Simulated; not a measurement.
# MnO6MoBa2, PBE: a self-consistent calculation at fixed positions

Program: an electronic-structure code (development build), plane waves with its own PAW datasets. The cell is strained, with displaced atoms. It was generated, and needn't be a real material.

## Input

Lengths are in Å, energies in eV and positions fractional. Keys for the starting density, mixing and convergence are left out.

```yaml
crystal:
  lattice:
    - [-0.00203, 3.951492, 3.949049]
    - [3.950282, 0.003559, 3.94346]
    - [3.95311, 3.948731, 0.000731]
  atoms:
    - { symbol: Mn, position: [0.983868, 0.980915, 0.034717] }
    - { symbol: O, position: [0.712849, 0.270259, 0.273137] }
    - { symbol: O, position: [0.315727, 0.70466, 0.265487] }
    - { symbol: O, position: [0.246237, 0.701793, 0.752586] }
    - { symbol: O, position: [0.757543, 0.240685, 0.716406] }
    - { symbol: O, position: [0.228008, 0.282863, 0.721299] }
    - { symbol: O, position: [0.714715, 0.71649, 0.283236] }
    - { symbol: Mo, position: [0.487671, 0.450735, 0.515066] }
    - { symbol: Ba, position: [0.211342, 0.211094, 0.281597] }
    - { symbol: Ba, position: [0.760558, 0.748289, 0.760946] }
kpoints:
  mp_grid: { grid: [4, 4, 4], shift: [0.5, 0.5, 0.5] }
magnetization:
  spin_polarized: false
scf:
  occupations: { method: fermi_dirac }
  lower_state_search: "off"
hamiltonian:
  pseudopotentials: { kind: paw }
  xc: pbe
basis:
  ecutwfc: 420
```

## Result

- Free energy: -24161.4540 eV per cell, -2416.1454 eV per atom (its zero depends on the PAW datasets)
- Energy extrapolated to zero smearing: -24161.3547 eV per cell
- Valence electrons: 85
- k-points at the start of the run: 32
- Spin: not polarised

Electrons near each atom are the smooth valence density's integral over a sphere (radii in Å: Mn 1.40, O 0.95, Mo 1.40, Ba 1.40). The spheres may overlap, only waves up to 11 Å⁻¹ are summed, and the values aren't ionic charges.

| Atom | Electrons |
|---|---|
| Mn 1 | 14.42 |
| O 2 | 5.95 |
| O 3 | 5.92 |
| O 4 | 5.74 |
| O 5 | 5.78 |
| O 6 | 5.90 |
| O 7 | 5.74 |
| Mo 8 | 15.64 |
| Ba 9 | 7.50 |
| Ba 10 | 7.50 |

Long-wave Fourier components of the smooth valence density, as its integral over the cell times exp(-iG·r), in electrons:

| h k l | d, Å | Re | Im |
|---|---|---|---|
| 1 0 0 | 4.564 | 0.56 | 0.89 |
| 1 1 1 | 4.561 | -4.69 | -3.26 |
| 0 0 1 | 4.560 | -3.26 | -1.61 |
| 0 1 0 | 4.555 | -1.72 | -1.72 |
| 0 1 1 | 3.953 | 21.0 | 3.03 |
| 1 0 1 | 3.948 | 21.6 | 2.74 |
| 1 1 0 | 3.946 | 20.9 | 3.82 |
| 1 0 -1 | 2.794 | 13.7 | -0.20 |
| 1 1 2 | 2.794 | 14.5 | -0.62 |
| 2 1 1 | 2.793 | 14.4 | 5.69 |
| 1 -1 0 | 2.793 | 15.3 | 2.38 |
| 1 2 1 | 2.791 | 13.6 | 4.66 |
| 0 1 -1 | 2.789 | 13.7 | 7.92 |
| 1 -1 -1 | 2.384 | 4.22 | 3.31 |

This state isn't known to be the ground state.
